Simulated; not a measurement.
# Ni2, PBEsol +U: a self-consistent calculation at fixed positions

Program: an electronic-structure code (development build), plane waves with its own PAW datasets. The cell is a known structure type with other elements put in, at an estimated volume. It was generated, and needn't be a real material.

## Input

Lengths are in Å, energies in eV and positions fractional. Keys for the starting density, mixing and convergence are left out.

```yaml
crystal:
  lattice:
    - [1.785177, 3.570354, 1.785177]
    - [1.785177, 0.0, 1.785177]
    - [-1.785177, 0.0, 1.785177]
  atoms:
    - { symbol: Ni, position: [0.0, 0.0, 0.0], spin: 2.0 }
    - { symbol: Ni, position: [0.5, 0.0, 0.5], spin: 2.0 }
kpoints:
  mp_grid: { grid: [5, 9, 7], shift: [0.0, 0.0, 0.0] }
magnetization:
  spin_polarized: true
scf:
  occupations: { method: fermi_dirac }
hamiltonian:
  pseudopotentials: { kind: paw }
  xc: pbesol
  hubbard:
    projectors: all-electron-ortho-atomic
    sites: [{ species: Ni, l: d, u_eff: 4.26 }]
basis:
  ecutwfc: 420
```

## Result

- Free energy: -11606.1661 eV per cell, -5803.0830 eV per atom (its zero depends on the PAW datasets)
- Energy extrapolated to zero smearing: -11606.1570 eV per cell
- Valence electrons: 36
- k-points at the start of the run: 158 (the crystal's symmetry wasn't imposed)
- Spin: collinear
- Total spin moment of the cell: about 1.7 μB

Electrons near each atom are the smooth valence density's integral over a sphere (radii in Å: Ni 1.38). The spheres may overlap, only waves up to 11 Å⁻¹ are summed, and the values aren't ionic charges. The spin moments are the program's own, from other spheres that don't overlap.

| Atom | Electrons | Spin moment, μB |
|---|---|---|
| Ni 1 | 17.81 | 0.91 |
| Ni 2 | 17.86 | 0.82 |

Long-wave Fourier components of the smooth valence density, as its integral over the cell times exp(-iG·r), in electrons:

| h k l | d, Å | Re | Im |
|---|---|---|---|
| 0 0 1 | 2.525 | -0.05 | 0.00 |
| 1 1 0 | 2.525 | -0.04 | 0.00 |
| 0 1 0 | 2.061 | 21.5 | 0.00 |
| 1 0 1 | 2.061 | 21.5 | 0.00 |
| 1 0 -1 | 2.061 | 21.5 | 0.00 |
| 2 1 0 | 2.061 | 21.5 | 0.00 |
| 1 1 1 | 1.785 | 18.8 | 0.00 |
| 1 1 -1 | 1.785 | 19.1 | 0.00 |
| 2 0 0 | 1.785 | 18.8 | 0.00 |
| 0 1 1 | 1.597 | -0.10 | 0.00 |
| 0 1 -1 | 1.597 | 0.07 | 0.00 |
| 2 1 1 | 1.597 | -0.10 | 0.00 |
| 2 1 -1 | 1.597 | 0.07 | 0.00 |
| 3 1 0 | 1.458 | 0.08 | 0.00 |

This state isn't known to be the ground state.
